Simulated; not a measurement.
# Mg4Cu7AgO12, PBE: a self-consistent calculation at fixed positions

Program: an electronic-structure code (development build), plane waves with its own PAW datasets. The cell is a crystal's, with a point defect. It was generated, and needn't be a real material.

## Input

Lengths are in Å, energies in eV and positions fractional. Keys for the starting density, mixing and convergence are left out.

```yaml
crystal:
  lattice:
    - [4.047584, 0.082193, -0.027989]
    - [0.192126, 9.478861, -0.107241]
    - [-0.044642, -0.073176, 6.461197]
  atoms:
    - { symbol: Mg, position: [0.283583, 0.241979, 0.192255] }
    - { symbol: Mg, position: [0.252538, 0.259496, 0.686385] }
    - { symbol: Mg, position: [0.714403, 0.748725, 0.280889] }
    - { symbol: Mg, position: [0.738449, 0.741937, 0.789985] }
    - { symbol: Cu, position: [0.752906, 0.082805, 0.442151], spin: 1.0 }
    - { symbol: Cu, position: [0.731892, 0.070923, 0.936881], spin: -1.0 }
    - { symbol: Cu, position: [0.744935, 0.395218, 0.389027], spin: 1.0 }
    - { symbol: Cu, position: [0.766446, 0.416167, 0.914799], spin: -1.0 }
    - { symbol: Cu, position: [0.295026, 0.917189, 0.114151], spin: 1.0 }
    - { symbol: Ag, position: [0.232456, 0.922596, 0.583245] }
    - { symbol: Cu, position: [0.248117, 0.59668, 0.128462], spin: -1.0 }
    - { symbol: Cu, position: [0.252083, 0.580505, 0.569368], spin: 1.0 }
    - { symbol: O, position: [0.731926, 0.255838, 0.21935] }
    - { symbol: O, position: [0.733042, 0.261512, 0.702677] }
    - { symbol: O, position: [0.255652, 0.759992, 0.284477] }
    - { symbol: O, position: [0.243424, 0.73489, 0.795929] }
    - { symbol: O, position: [0.226637, 0.096385, 0.446588] }
    - { symbol: O, position: [0.249346, 0.091247, 0.944152] }
    - { symbol: O, position: [0.273958, 0.398144, 0.416119] }
    - { symbol: O, position: [0.260131, 0.416499, 0.917565] }
    - { symbol: O, position: [0.714224, 0.930966, 0.086729] }
    - { symbol: O, position: [0.767945, 0.910473, 0.549612] }
    - { symbol: O, position: [0.74095, 0.586922, 0.089017] }
    - { symbol: O, position: [0.716817, 0.585726, 0.577105] }
kpoints:
  mp_grid: { grid: [5, 2, 3], shift: [0.5, 0.0, 0.0] }
magnetization:
  spin_polarized: true
scf:
  occupations: { method: fermi_dirac, width: 0.0331 }
hamiltonian:
  pseudopotentials: { kind: paw }
  xc: pbe
total_charge: -1
basis:
  ecutwfc: 420
```

## Result

- Free energy: -68452.3254 eV per cell, -2852.1802 eV per atom (its zero depends on the PAW datasets)
- Energy extrapolated to zero smearing: -68452.3085 eV per cell
- Valence electrons: 265
- k-points at the start of the run: 16
- Spin: collinear

Electrons near each atom are the smooth valence density's integral over a sphere (radii in Å: Mg 1.40, Cu 1.40, Ag 1.40, O 0.95). The spheres may overlap, only waves up to 11 Å⁻¹ are summed, and the values aren't ionic charges. The spin moments are the program's own, from other spheres that don't overlap.

| Atom | Electrons | Spin moment, μB |
|---|---|---|
| Mg 1 | 9.84 | 0.00 |
| Mg 2 | 9.66 | 0.00 |
| Mg 3 | 9.94 | 0.00 |
| Mg 4 | 9.50 | 0.00 |
| Cu 5 | 19.26 | 0.19 |
| Cu 6 | 19.48 | -0.19 |
| Cu 7 | 19.45 | -0.05 |
| Cu 8 | 18.92 | 0.04 |
| Cu 9 | 19.57 | 0.19 |
| Ag 10 | 18.79 | -0.01 |
| Cu 11 | 19.04 | -0.12 |
| Cu 12 | 18.93 | 0.22 |
| O 13 | 5.82 | 0.01 |
| O 14 | 5.66 | -0.01 |
| O 15 | 5.81 | 0.01 |
| O 16 | 5.67 | 0.04 |
| O 17 | 5.79 | 0.04 |
| O 18 | 5.69 | -0.03 |
| O 19 | 5.72 | 0.00 |
| O 20 | 5.66 | 0.00 |
| O 21 | 5.89 | 0.02 |
| O 22 | 5.80 | 0.02 |
| O 23 | 5.72 | -0.03 |
| O 24 | 5.68 | 0.05 |

Long-wave Fourier components of the smooth valence density, as its integral over the cell times exp(-iG·r), in electrons:

| h k l | d, Å | Re | Im |
|---|---|---|---|
| 0 1 0 | 9.471 | 1.57 | -1.90 |
| 0 0 1 | 6.460 | -4.60 | -12.2 |
| 0 1 -1 | 5.393 | -2.58 | 2.30 |
| 0 1 1 | 5.282 | 3.49 | 2.15 |
| 0 2 0 | 4.736 | 28.1 | 0.12 |
| 1 0 0 | 4.045 | -10.8 | 1.41 |
| 0 2 -1 | 3.860 | 0.87 | -0.04 |
| 0 2 1 | 3.779 | 3.87 | 1.76 |
| 1 1 0 | 3.775 | 29.0 | 0.77 |
| 1 -1 0 | 3.667 | -34.0 | 3.62 |
| 1 0 -1 | 3.449 | -1.23 | -2.71 |
| 1 0 1 | 3.408 | -9.94 | 11.2 |
| 1 1 -1 | 3.290 | -8.60 | -1.68 |
| 1 1 1 | 3.230 | -13.5 | -10.4 |

This state isn't known to be the ground state.
